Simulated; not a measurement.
# Ta2O5, a composed functional: a self-consistent calculation at fixed positions

Program: an electronic-structure code (development build), plane waves with its own PAW datasets. The cell is strained, with displaced atoms. It was generated, and needn't be a real material.

## Input

Lengths are in Å, energies in eV and positions fractional. Keys for the starting density, mixing and convergence are left out.

```yaml
crystal:
  lattice:
    - [2.64080787, 2.36953912, 0.00475165]
    - [2.64965203, -2.37937346, -0.00582105]
    - [1.8521915, -0.01595185, -5.62963473]
  atoms:
    - { symbol: Ta, position: [0.20945707, 0.20724768, 0.7226533] }
    - { symbol: Ta, position: [0.76602767, 0.76200516, 0.2623101] }
    - { symbol: O, position: [0.36752519, 0.98173631, 0.06140383] }
    - { symbol: O, position: [0.98149733, 0.66026639, 0.92837616] }
    - { symbol: O, position: [0.78386639, 0.39483759, 0.66957505] }
    - { symbol: O, position: [0.57116986, 0.2392107, 0.33808404] }
    - { symbol: O, position: [0.20024748, 0.78686686, 0.49215953] }
kpoints:
  mp_grid: { grid: [5, 5, 3], shift: [0.0, 0.0, 0.0] }
magnetization:
  spin_polarized: false
scf:
  occupations: { method: tetrahedron }
  lower_state_search: "off"
hamiltonian:
  pseudopotentials: { kind: paw }
  xc:
    exchange: { pbe: { weight: 1.0, kappa: 0.818, mu: 0.2069 } }
    correlation: lda
basis:
  ecutwfc: 420
```

## Result

- Free energy: -22872.4862 eV per cell, -3267.4980 eV per atom (its zero depends on the PAW datasets)
- Valence electrons: 56
- k-points at the start of the run: 38
- Spin: not polarised

Electrons near each atom are the smooth valence density's integral over a sphere (radii in Å: Ta 1.40, O 0.95). The spheres may overlap, only waves up to 11 Å⁻¹ are summed, and the values aren't ionic charges.

| Atom | Electrons |
|---|---|
| Ta 1 | 12.06 |
| Ta 2 | 11.65 |
| O 3 | 5.77 |
| O 4 | 5.79 |
| O 5 | 6.08 |
| O 6 | 5.93 |
| O 7 | 5.83 |

Long-wave Fourier components of the smooth valence density, as its integral over the cell times exp(-iG·r), in electrons:

| h k l | d, Å | Re | Im |
|---|---|---|---|
| 0 0 1 | 5.629 | -3.43 | 0.07 |
| 0 1 0 | 3.455 | 2.35 | 1.84 |
| 1 0 0 | 3.448 | 2.25 | -0.65 |
| 0 1 1 | 3.281 | 13.1 | -1.13 |
| 1 0 1 | 3.263 | 10.7 | 7.87 |
| 0 0 2 | 2.815 | -5.58 | -0.09 |
| 1 0 -1 | 2.697 | -6.34 | -8.69 |
| 0 1 -1 | 2.694 | -6.55 | 8.33 |
| 1 1 1 | 2.619 | -1.71 | 0.15 |
| 1 1 0 | 2.513 | -7.09 | -1.39 |
| 0 1 2 | 2.461 | -1.50 | 7.17 |
| 1 0 2 | 2.449 | -1.60 | -7.99 |
| 1 -1 0 | 2.374 | -2.97 | -13.8 |
| 1 1 2 | 2.258 | -3.74 | 2.07 |

This state isn't known to be the ground state.
